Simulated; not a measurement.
# Si2Gd2Cs2Se6, PBE: a self-consistent calculation at fixed positions

Program: an electronic-structure code (development build), plane waves with its own PAW datasets. The cell is a known structure type with other elements put in, then strained and with its atoms displaced. It was generated, and needn't be a real material.

## Input

Lengths are in Å, energies in eV and positions fractional. Keys for the starting density, mixing and convergence are left out.

```yaml
crystal:
  lattice:
    - [4.150025, -0.019423, 0.02471]
    - [2.111057, -7.69925, 0.217877]
    - [-0.064199, 0.287732, -10.731958]
  atoms:
    - { symbol: Si, position: [0.395537, 0.091545, 0.755016] }
    - { symbol: Si, position: [0.59217, 0.915634, 0.241076] }
    - { symbol: Gd, position: [0.012337, 0.031645, 0.011858] }
    - { symbol: Gd, position: [0.066929, 0.969385, 0.460847] }
    - { symbol: Cs, position: [0.706954, 0.515886, 0.756505] }
    - { symbol: Cs, position: [0.239679, 0.495555, 0.270173] }
    - { symbol: Se, position: [0.386587, 0.24453, 0.948052] }
    - { symbol: Se, position: [0.64266, 0.742108, 0.454169] }
    - { symbol: Se, position: [0.636509, 0.742157, 0.056339] }
    - { symbol: Se, position: [0.335287, 0.228599, 0.535936] }
    - { symbol: Se, position: [0.006748, 0.894303, 0.760597] }
    - { symbol: Se, position: [0.927218, 0.118244, 0.250209] }
kpoints:
  mp_grid: { grid: [5, 3, 2], shift: [0.5, 0.0, 0.5] }
magnetization:
  spin_polarized: false
scf:
  occupations: { method: fermi_dirac }
  lower_state_search: "off"
hamiltonian:
  pseudopotentials: { kind: paw }
  xc: pbe
basis:
  ecutwfc: 420
```

## Result

- Free energy: -64088.9024 eV per cell, -5340.7419 eV per atom (its zero depends on the PAW datasets)
- Energy extrapolated to zero smearing: -64088.0553 eV per cell
- Valence electrons: 158
- k-points at the start of the run: 15
- Spin: not polarised

Electrons near each atom are the smooth valence density's integral over a sphere (radii in Å: Si 1.40, Gd 1.40, Cs 1.40, Se 1.40). The spheres may overlap, only waves up to 11 Å⁻¹ are summed, and the values aren't ionic charges.

| Atom | Electrons |
|---|---|
| Si 1 | 3.17 |
| Si 2 | 3.26 |
| Gd 3 | 16.01 |
| Gd 4 | 16.06 |
| Cs 5 | 6.70 |
| Cs 6 | 6.71 |
| Se 7 | 15.19 |
| Se 8 | 15.15 |
| Se 9 | 15.05 |
| Se 10 | 15.02 |
| Se 11 | 15.03 |
| Se 12 | 15.25 |

Long-wave Fourier components of the smooth valence density, as its integral over the cell times exp(-iG·r), in electrons:

| h k l | d, Å | Re | Im |
|---|---|---|---|
| 0 0 1 | 10.720 | 0.27 | -6.75 |
| 0 1 0 | 7.681 | 46.5 | -0.47 |
| 0 1 -1 | 6.408 | -0.51 | -2.10 |
| 0 1 1 | 6.091 | 1.54 | -8.31 |
| 0 0 2 | 5.360 | 28.9 | 9.50 |
| 0 1 -2 | 4.510 | 11.4 | -4.56 |
| 0 1 2 | 4.289 | 13.1 | 2.55 |
| 1 1 0 | 4.015 | 4.95 | -5.57 |
| 1 0 0 | 3.997 | 12.3 | -1.20 |
| 0 2 0 | 3.841 | -11.7 | -7.86 |
| 1 1 -1 | 3.792 | 16.6 | 6.98 |
| 1 0 1 | 3.749 | 8.25 | 3.63 |
| 1 0 -1 | 3.742 | -9.98 | 10.0 |
| 1 1 1 | 3.729 | -7.72 | -1.10 |

This state isn't known to be the ground state.
